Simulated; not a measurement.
# B8Ge4Ca2, a composed functional: a self-consistent calculation at fixed positions

Program: an electronic-structure code (development build), plane waves with its own PAW datasets. The cell is a known structure type with other elements put in, at an estimated volume, with no exact symmetry. It was generated, and needn't be a real material.

## Input

Lengths are in Å, energies in eV and positions fractional. Keys for the starting density, mixing and convergence are left out.

```yaml
crystal:
  lattice:
    - [5.45068974, -0.02184713, -0.01745718]
    - [-0.01479598, 3.70365215, 0.00770437]
    - [-1.38523223, 0.01962996, 6.7815819]
  atoms:
    - { symbol: B, position: [0.642242, 0.244846, 0.083685] }
    - { symbol: B, position: [0.345244, 0.72818, 0.917398] }
    - { symbol: B, position: [0.132111, 0.264542, 0.048053] }
    - { symbol: B, position: [0.879641, 0.737778, 0.93291] }
    - { symbol: Ge, position: [0.334072, 0.237921, 0.907494] }
    - { symbol: Ge, position: [0.646577, 0.72605, 0.115153] }
    - { symbol: Ca, position: [0.753692, 0.235462, 0.42794] }
    - { symbol: Ca, position: [0.266581, 0.754773, 0.569344] }
    - { symbol: B, position: [0.558091, 0.258625, 0.702253] }
    - { symbol: B, position: [0.471429, 0.751577, 0.309047] }
    - { symbol: B, position: [0.040557, 0.218413, 0.697599] }
    - { symbol: B, position: [0.953383, 0.743477, 0.295131] }
    - { symbol: Ge, position: [0.844648, 0.261196, 0.868398] }
    - { symbol: Ge, position: [0.157142, 0.719457, 0.119528] }
kpoints:
  mp_grid: { grid: [4, 5, 3], shift: [0.0, 0.0, 0.5] }
magnetization:
  spin_polarized: false
scf:
  occupations: { method: fermi_dirac, width: 0.1159 }
  lower_state_search: "off"
hamiltonian:
  pseudopotentials: { kind: paw }
  xc: { exchange: { rpw86: 0.63, b88: 0.37 }, correlation: lyp }
basis:
  ecutwfc: 420
```

## Result

- Free energy: -22156.4541 eV per cell, -1582.6039 eV per atom (its zero depends on the PAW datasets)
- Energy extrapolated to zero smearing: -22156.3559 eV per cell
- Valence electrons: 100
- k-points at the start of the run: 31
- Spin: not polarised

Electrons near each atom are the smooth valence density's integral over a sphere (radii in Å: B 1.15, Ge 1.40, Ca 1.40). The spheres may overlap, only waves up to 11 Å⁻¹ are summed, and the values aren't ionic charges.

| Atom | Electrons |
|---|---|
| B 1 | 3.73 |
| B 2 | 3.80 |
| B 3 | 4.30 |
| B 4 | 3.71 |
| Ge 5 | 15.47 |
| Ge 6 | 15.22 |
| Ca 7 | 9.20 |
| Ca 8 | 9.11 |
| B 9 | 3.18 |
| B 10 | 3.24 |
| B 11 | 3.35 |
| B 12 | 3.33 |
| Ge 13 | 15.33 |
| Ge 14 | 15.25 |

Long-wave Fourier components of the smooth valence density, as its integral over the cell times exp(-iG·r), in electrons:

| h k l | d, Å | Re | Im |
|---|---|---|---|
| 0 0 1 | 6.777 | 28.5 | -0.62 |
| 1 0 0 | 5.337 | -0.13 | -0.60 |
| 1 0 -1 | 4.681 | -5.00 | -4.21 |
| 1 0 1 | 3.831 | 4.75 | -0.55 |
| 0 1 0 | 3.704 | -3.10 | -0.24 |
| 0 0 2 | 3.389 | 12.2 | -0.31 |
| 0 1 1 | 3.256 | 21.0 | 1.45 |
| 0 1 -1 | 3.244 | -28.2 | -2.94 |
| 1 0 -2 | 3.167 | 6.77 | -6.53 |
| 1 -1 0 | 3.053 | -12.5 | 1.41 |
| 1 1 0 | 3.033 | 11.0 | -2.16 |
| 1 -1 -1 | 2.917 | 10.6 | -0.48 |
| 1 1 -1 | 2.892 | -15.0 | -1.12 |
| 2 0 -1 | 2.675 | 18.7 | -0.56 |

This state isn't known to be the ground state.
